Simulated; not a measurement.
# Fe2Be2Se6Cu2, PBE: a self-consistent calculation at fixed positions

Program: an electronic-structure code (development build), plane waves with its own PAW datasets. The cell is a known structure type with other elements put in, at an estimated volume. It was generated, and needn't be a real material.

## Input

Lengths are in Å, energies in eV and positions fractional. Keys for the starting density, mixing and convergence are left out.

```yaml
crystal:
  lattice:
    - [3.732227, 0.0, 0.0]
    - [1.866114, -6.368149, 0.0]
    - [0.0, 0.0, -9.713927]
  atoms:
    - { symbol: Fe, position: [0.0, 0.0, 0.0] }
    - { symbol: Fe, position: [0.0, 0.0, 0.5] }
    - { symbol: Be, position: [0.74746, 0.50508, 0.75] }
    - { symbol: Be, position: [0.25254, 0.49492, 0.25] }
    - { symbol: Se, position: [0.36628, 0.26744, 0.9359] }
    - { symbol: Se, position: [0.63372, 0.73256, 0.4359] }
    - { symbol: Se, position: [0.63372, 0.73256, 0.0641] }
    - { symbol: Se, position: [0.36628, 0.26744, 0.5641] }
    - { symbol: Se, position: [0.06909, 0.86182, 0.75] }
    - { symbol: Se, position: [0.93091, 0.13818, 0.25] }
    - { symbol: Cu, position: [0.46554, 0.06892, 0.75] }
    - { symbol: Cu, position: [0.53446, 0.93108, 0.25] }
kpoints:
  mp_grid: { grid: [5, 3, 2], shift: [0.5, 0.0, 0.0] }
magnetization:
  spin_polarized: false
scf:
  occupations: { method: fermi_dirac }
  lower_state_search: "off"
hamiltonian:
  pseudopotentials: { kind: paw }
  xc: pbe
basis:
  ecutwfc: 420
```

## Result

- Free energy: -55206.9212 eV per cell, -4600.5768 eV per atom (its zero depends on the PAW datasets)
- Energy extrapolated to zero smearing: -55206.7249 eV per cell
- Valence electrons: 170
- k-points at the start of the run: 16
- Spin: not polarised

Electrons near each atom are the smooth valence density's integral over a sphere (radii in Å: Fe 1.40, Be 1.31, Se 1.40, Cu 1.40). The spheres may overlap, only waves up to 11 Å⁻¹ are summed, and the values aren't ionic charges.

| Atom | Electrons |
|---|---|
| Fe 1 | 15.50 |
| Fe 2 | 15.50 |
| Be 3 | 0.99 |
| Be 4 | 0.99 |
| Se 5 | 15.06 |
| Se 6 | 15.06 |
| Se 7 | 15.06 |
| Se 8 | 15.06 |
| Se 9 | 15.13 |
| Se 10 | 15.13 |
| Cu 11 | 19.22 |
| Cu 12 | 19.22 |

Long-wave Fourier components of the smooth valence density, as its integral over the cell times exp(-iG·r), in electrons:

| h k l | d, Å | Re | Im |
|---|---|---|---|
| 0 1 0 | 6.368 | 71.1 | 0.00 |
| 0 1 1 | 5.326 | 14.8 | 0.00 |
| 0 1 -1 | 5.326 | -14.8 | 0.00 |
| 0 0 2 | 4.857 | 2.29 | 0.00 |
| 0 1 2 | 3.862 | -21.7 | 0.00 |
| 0 1 -2 | 3.862 | -21.7 | 0.00 |
| 1 0 0 | 3.582 | -15.8 | 0.00 |
| 1 1 0 | 3.582 | -15.8 | 0.00 |
| 1 0 1 | 3.361 | 28.9 | 0.00 |
| 1 0 -1 | 3.361 | -28.9 | 0.00 |
| 1 1 1 | 3.361 | -28.9 | 0.00 |
| 1 1 -1 | 3.361 | 28.9 | 0.00 |
| 0 2 0 | 3.184 | -4.05 | 0.00 |
| 0 2 1 | 3.026 | -2.88 | 0.00 |

This state isn't known to be the ground state.
